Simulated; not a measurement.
# B4Ce2C4, PBE: a self-consistent calculation at fixed positions

Program: an electronic-structure code (development build), plane waves with its own PAW datasets. The cell is strained, with displaced atoms. It was generated, and needn't be a real material.

## Input

Lengths are in Å, energies in eV and positions fractional. Keys for the starting density, mixing and convergence are left out.

```yaml
crystal:
  lattice:
    - [5.578879, -0.080151, 0.103755]
    - [-0.080151, 5.438619, -0.082467]
    - [0.074299, -0.059055, 3.90474]
  atoms:
    - { symbol: B, position: [0.344044, 0.853486, 0.484783] }
    - { symbol: B, position: [0.145876, 0.338671, 0.50794] }
    - { symbol: B, position: [0.642259, 0.147657, 0.517935] }
    - { symbol: B, position: [0.86155, 0.622624, 0.505263] }
    - { symbol: Ce, position: [0.983285, 0.99492, 0.997009] }
    - { symbol: Ce, position: [0.517301, 0.458928, 0.991888] }
    - { symbol: C, position: [0.159355, 0.659119, 0.529559] }
    - { symbol: C, position: [0.307899, 0.147628, 0.524096] }
    - { symbol: C, position: [0.82283, 0.324679, 0.458173] }
    - { symbol: C, position: [0.67497, 0.874216, 0.526338] }
kpoints:
  mp_grid: { grid: [3, 4, 5], shift: [0.5, 0.5, 0.0] }
magnetization:
  spin_polarized: false
scf:
  occupations: { method: fermi_dirac }
  lower_state_search: "off"
hamiltonian:
  pseudopotentials: { kind: paw }
  xc: pbe
basis:
  ecutwfc: 420
```

## Result

- Free energy: -14780.1909 eV per cell, -1478.0191 eV per atom (its zero depends on the PAW datasets)
- Energy extrapolated to zero smearing: -14780.0020 eV per cell
- Valence electrons: 52
- k-points at the start of the run: 30
- Spin: not polarised

Electrons near each atom are the smooth valence density's integral over a sphere (radii in Å: B 1.15, Ce 1.40, C 1.06). The spheres may overlap, only waves up to 11 Å⁻¹ are summed, and the values aren't ionic charges.

| Atom | Electrons |
|---|---|
| B 1 | 3.53 |
| B 2 | 3.59 |
| B 3 | 4.00 |
| B 4 | 3.31 |
| Ce 5 | 9.40 |
| Ce 6 | 9.37 |
| C 7 | 4.15 |
| C 8 | 4.26 |
| C 9 | 4.30 |
| C 10 | 4.02 |

Long-wave Fourier components of the smooth valence density, as its integral over the cell times exp(-iG·r), in electrons:

| h k l | d, Å | Re | Im |
|---|---|---|---|
| 1 0 0 | 5.574 | 0.79 | 1.77 |
| 0 1 0 | 5.435 | 1.29 | -2.78 |
| 1 -1 0 | 3.948 | 6.41 | -1.93 |
| 0 0 1 | 3.901 | -5.99 | 1.39 |
| 1 1 0 | 3.838 | 7.54 | 1.96 |
| 1 0 1 | 3.253 | 0.24 | 0.73 |
| 0 1 -1 | 3.215 | 0.03 | -0.90 |
| 1 0 -1 | 3.142 | -1.17 | 1.72 |
| 0 1 1 | 3.126 | -1.23 | -0.11 |
| 1 -1 1 | 2.843 | 12.5 | -0.45 |
| 2 0 0 | 2.787 | 1.07 | -0.69 |
| 1 1 1 | 2.742 | 10.0 | 0.29 |
| 1 1 -1 | 2.730 | 12.2 | 1.58 |
| 0 2 0 | 2.718 | 2.97 | 1.83 |

This state isn't known to be the ground state.
